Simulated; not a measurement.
# F8Sn4, r2SCAN: a self-consistent calculation at fixed positions

Program: an electronic-structure code (development build), plane waves with its own PAW datasets. The cell is strained, with displaced atoms. It was generated, and needn't be a real material.

## Input

Lengths are in Å, energies in eV and positions fractional. Keys for the starting density, mixing and convergence are left out.

```yaml
crystal:
  lattice:
    - [4.842578, 0.241486, -0.110977]
    - [0.248761, 5.144228, 0.131952]
    - [-0.188584, 0.21767, 8.710872]
  atoms:
    - { symbol: F, position: [0.511403, 0.163686, 0.987438] }
    - { symbol: F, position: [0.976136, 0.850217, 0.502046] }
    - { symbol: F, position: [0.062465, 0.301955, 0.035923] }
    - { symbol: F, position: [0.433439, 0.653048, 0.498215] }
    - { symbol: Sn, position: [0.22563, 0.032639, 0.116821] }
    - { symbol: Sn, position: [0.203624, 0.951616, 0.626971] }
    - { symbol: Sn, position: [0.79096, 0.509679, 0.865767] }
    - { symbol: Sn, position: [0.746697, 0.534885, 0.363935] }
    - { symbol: F, position: [0.395039, 0.177322, 0.388035] }
    - { symbol: F, position: [0.176302, 0.798005, 0.863313] }
    - { symbol: F, position: [0.891899, 0.325812, 0.608328] }
    - { symbol: F, position: [0.615571, 0.690571, 0.132049] }
kpoints:
  mp_grid: { grid: [4, 4, 2], shift: [0.5, 0.0, 0.0] }
magnetization:
  spin_polarized: false
scf:
  occupations: { method: fermi_dirac }
  lower_state_search: "off"
hamiltonian:
  pseudopotentials: { kind: paw }
  xc: r2scan
basis:
  ecutwfc: 500
```

## Result

- Free energy: -30630.6231 eV per cell, -2552.5519 eV per atom (its zero depends on the PAW datasets)
- Energy extrapolated to zero smearing: -30630.6231 eV per cell
- Valence electrons: 112
- k-points at the start of the run: 16
- Spin: not polarised

Electrons near each atom are the smooth valence density's integral over a sphere (radii in Å: F 0.96, Sn 1.40). The spheres may overlap, only waves up to 11 Å⁻¹ are summed, and the values aren't ionic charges.

| Atom | Electrons |
|---|---|
| F 1 | 6.77 |
| F 2 | 6.98 |
| F 3 | 7.03 |
| F 4 | 6.78 |
| Sn 5 | 13.25 |
| Sn 6 | 13.10 |
| Sn 7 | 11.87 |
| Sn 8 | 12.06 |
| F 9 | 6.66 |
| F 10 | 6.71 |
| F 11 | 6.71 |
| F 12 | 6.72 |

Long-wave Fourier components of the smooth valence density, as its integral over the cell times exp(-iG·r), in electrons:

| h k l | d, Å | Re | Im |
|---|---|---|---|
| 0 0 1 | 8.695 | -1.11 | -0.59 |
| 0 1 0 | 5.120 | 0.59 | 3.63 |
| 1 0 0 | 4.821 | 4.97 | -5.01 |
| 0 1 1 | 4.520 | -2.17 | -8.83 |
| 0 0 2 | 4.347 | 23.2 | -2.02 |
| 0 1 -1 | 4.311 | 4.96 | -9.76 |
| 1 0 -1 | 4.306 | -3.80 | -15.1 |
| 1 0 1 | 4.133 | 0.86 | 10.9 |
| 1 1 0 | 3.699 | 0.83 | -40.1 |
| 1 1 1 | 3.406 | -14.7 | 10.4 |
| 0 1 2 | 3.406 | 0.89 | -28.7 |
| 1 1 -1 | 3.401 | -10.9 | -16.6 |
| 1 -1 0 | 3.347 | 2.16 | -36.5 |
| 1 0 -2 | 3.309 | 18.2 | 2.10 |

This state isn't known to be the ground state.
